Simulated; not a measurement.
# Li2GeTeF6, a composed functional: a self-consistent calculation at fixed positions

Program: an electronic-structure code (development build), plane waves with its own PAW datasets. The cell is a known structure type with other elements put in, at an estimated volume. It was generated, and needn't be a real material.

## Input

Lengths are in Å, energies in eV and positions fractional. Keys for the starting density, mixing and convergence are left out.

```yaml
crystal:
  lattice:
    - [2.625728, 4.547892, 0.0]
    - [-2.625728, 4.547892, 0.0]
    - [0.0, -3.031928, 5.022656]
  atoms:
    - { symbol: Li, position: [0.30167, 0.30167, 0.90501] }
    - { symbol: Li, position: [0.03233, 0.03233, 0.09699] }
    - { symbol: Ge, position: [0.50701, 0.50701, 0.52103] }
    - { symbol: Te, position: [0.82695, 0.82695, 0.48085] }
    - { symbol: F, position: [0.873, 0.617, 0.725] }
    - { symbol: F, position: [0.235, 0.873, 0.725] }
    - { symbol: F, position: [0.617, 0.235, 0.725] }
    - { symbol: F, position: [0.103, 0.455, 0.275] }
    - { symbol: F, position: [0.717, 0.103, 0.275] }
    - { symbol: F, position: [0.455, 0.717, 0.275] }
kpoints:
  mp_grid: { grid: [4, 4, 4], shift: [0.0, 0.0, 0.0] }
magnetization:
  spin_polarized: false
scf:
  occupations: { method: methfessel_paxton, width: 0.1051 }
  lower_state_search: "off"
hamiltonian:
  pseudopotentials: { kind: paw }
  xc: { exchange: pbe, correlation: pbe }
basis:
  ecutwfc: 420
```

## Result

- Free energy: -16528.4775 eV per cell, -1652.8477 eV per atom (its zero depends on the PAW datasets)
- Energy extrapolated to zero smearing: -16528.4784 eV per cell
- Valence electrons: 78
- k-points at the start of the run: 14
- Spin: not polarised

Electrons near each atom are the smooth valence density's integral over a sphere (radii in Å: Li 1.40, Ge 1.40, Te 1.40, F 0.96). The spheres may overlap, only waves up to 11 Å⁻¹ are summed, and the values aren't ionic charges.

| Atom | Electrons |
|---|---|
| Li 1 | 2.64 |
| Li 2 | 2.71 |
| Ge 3 | 13.62 |
| Te 4 | 14.75 |
| F 5 | 6.80 |
| F 6 | 6.80 |
| F 7 | 6.80 |
| F 8 | 6.80 |
| F 9 | 6.80 |
| F 10 | 6.80 |

Long-wave Fourier components of the smooth valence density, as its integral over the cell times exp(-iG·r), in electrons:

| h k l | d, Å | Re | Im |
|---|---|---|---|
| 0 0 1 | 5.023 | -26.5 | 0.01 |
| 0 1 0 | 4.354 | -6.37 | 11.6 |
| 1 0 0 | 4.354 | -6.37 | 11.6 |
| 1 1 -1 | 4.354 | -6.37 | -11.6 |
| 0 1 -1 | 3.893 | 6.80 | -11.6 |
| 1 1 0 | 3.893 | 6.80 | 11.6 |
| 1 0 -1 | 3.893 | 6.80 | -11.6 |
| 0 1 1 | 2.901 | 6.52 | -11.2 |
| 1 0 1 | 2.901 | 6.52 | -11.2 |
| 1 1 -2 | 2.901 | 6.52 | 11.2 |
| 1 2 -1 | 2.626 | 6.29 | 0.08 |
| 1 -1 0 | 2.626 | 6.29 | 0.08 |
| 2 1 -1 | 2.626 | 6.29 | -0.08 |
| 0 1 -2 | 2.512 | -3.06 | 3.74 |

This state isn't known to be the ground state.
